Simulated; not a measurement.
# V2Rh6, r2SCAN +U: a self-consistent calculation at fixed positions

Program: an electronic-structure code (development build), plane waves with its own PAW datasets. The cell matches entry 1523066 of the Crystallography Open Database, at 0.997 times its volume per atom.

## Input

Lengths are in Å, energies in eV and positions fractional. Keys for the starting density, mixing and convergence are left out.

```yaml
crystal:
  lattice:
    - [7.56113355, 0.0, 0.0]
    - [0.0, 3.78056677, 0.0]
    - [0.0, 0.0, 3.78056677]
  atoms:
    - { symbol: V, position: [0.0, 0.0, 0.0], spin: 2.0 }
    - { symbol: V, position: [0.5, 0.0, 0.0], spin: -2.0 }
    - { symbol: Rh, position: [0.0, 0.5, 0.5], spin: 1.0 }
    - { symbol: Rh, position: [0.5, 0.5, 0.5], spin: -1.0 }
    - { symbol: Rh, position: [0.25, 0.0, 0.5], spin: 1.0 }
    - { symbol: Rh, position: [0.75, 0.0, 0.5], spin: -1.0 }
    - { symbol: Rh, position: [0.25, 0.5, 0.0], spin: 1.0 }
    - { symbol: Rh, position: [0.75, 0.5, 0.0], spin: -1.0 }
kpoints:
  mp_grid: { grid: [3, 5, 5], shift: [0.0, 0.0, 0.0] }
magnetization:
  spin_polarized: true
scf:
  occupations: { method: fermi_dirac, width: 0.0304 }
hamiltonian:
  pseudopotentials: { kind: paw }
  xc: r2scan
  hubbard:
    projectors: all-electron-ortho-atomic
    sites: [{ species: V, l: d, u_eff: 1.46 }]
basis:
  ecutwfc: 500
```

## Result

- Free energy: -44325.7931 eV per cell, -5540.7241 eV per atom (its zero depends on the PAW datasets)
- Energy extrapolated to zero smearing: -44325.7836 eV per cell
- Valence electrons: 128
- k-points at the start of the run: 12
- Spin: collinear
- Total spin moment of the cell: about 0.0 μB

Electrons near each atom are the smooth valence density's integral over a sphere (radii in Å: V 1.40, Rh 1.40). The spheres may overlap, only waves up to 11 Å⁻¹ are summed, and the values aren't ionic charges. The spin moments are the program's own, from other spheres that don't overlap.

| Atom | Electrons | Spin moment, μB |
|---|---|---|
| V 1 | 12.33 | 1.11 |
| V 2 | 12.33 | -1.11 |
| Rh 3 | 16.55 | -0.08 |
| Rh 4 | 16.55 | 0.08 |
| Rh 5 | 16.55 | 0.00 |
| Rh 6 | 16.55 | 0.00 |
| Rh 7 | 16.55 | 0.00 |
| Rh 8 | 16.55 | 0.00 |

Long-wave Fourier components of the smooth valence density, as its integral over the cell times exp(-iG·r), in electrons:

| h k l | d, Å | Re | Im |
|---|---|---|---|
| 2 0 0 | 3.781 | -5.98 | 0.00 |
| 0 0 1 | 3.781 | -6.00 | 0.00 |
| 0 1 0 | 3.781 | -6.00 | 0.00 |
| 2 0 1 | 2.673 | -4.13 | 0.00 |
| 2 0 -1 | 2.673 | -4.13 | 0.00 |
| 2 1 0 | 2.673 | -4.13 | 0.00 |
| 2 -1 0 | 2.673 | -4.13 | 0.00 |
| 0 1 1 | 2.673 | -4.15 | 0.00 |
| 0 1 -1 | 2.673 | -4.15 | 0.00 |
| 2 1 1 | 2.183 | 57.6 | 0.00 |
| 2 1 -1 | 2.183 | 57.6 | 0.00 |
| 2 -1 1 | 2.183 | 57.6 | 0.00 |
| 2 -1 -1 | 2.183 | 57.6 | 0.00 |
| 4 0 0 | 1.890 | 46.9 | 0.00 |

This state isn't known to be the ground state.
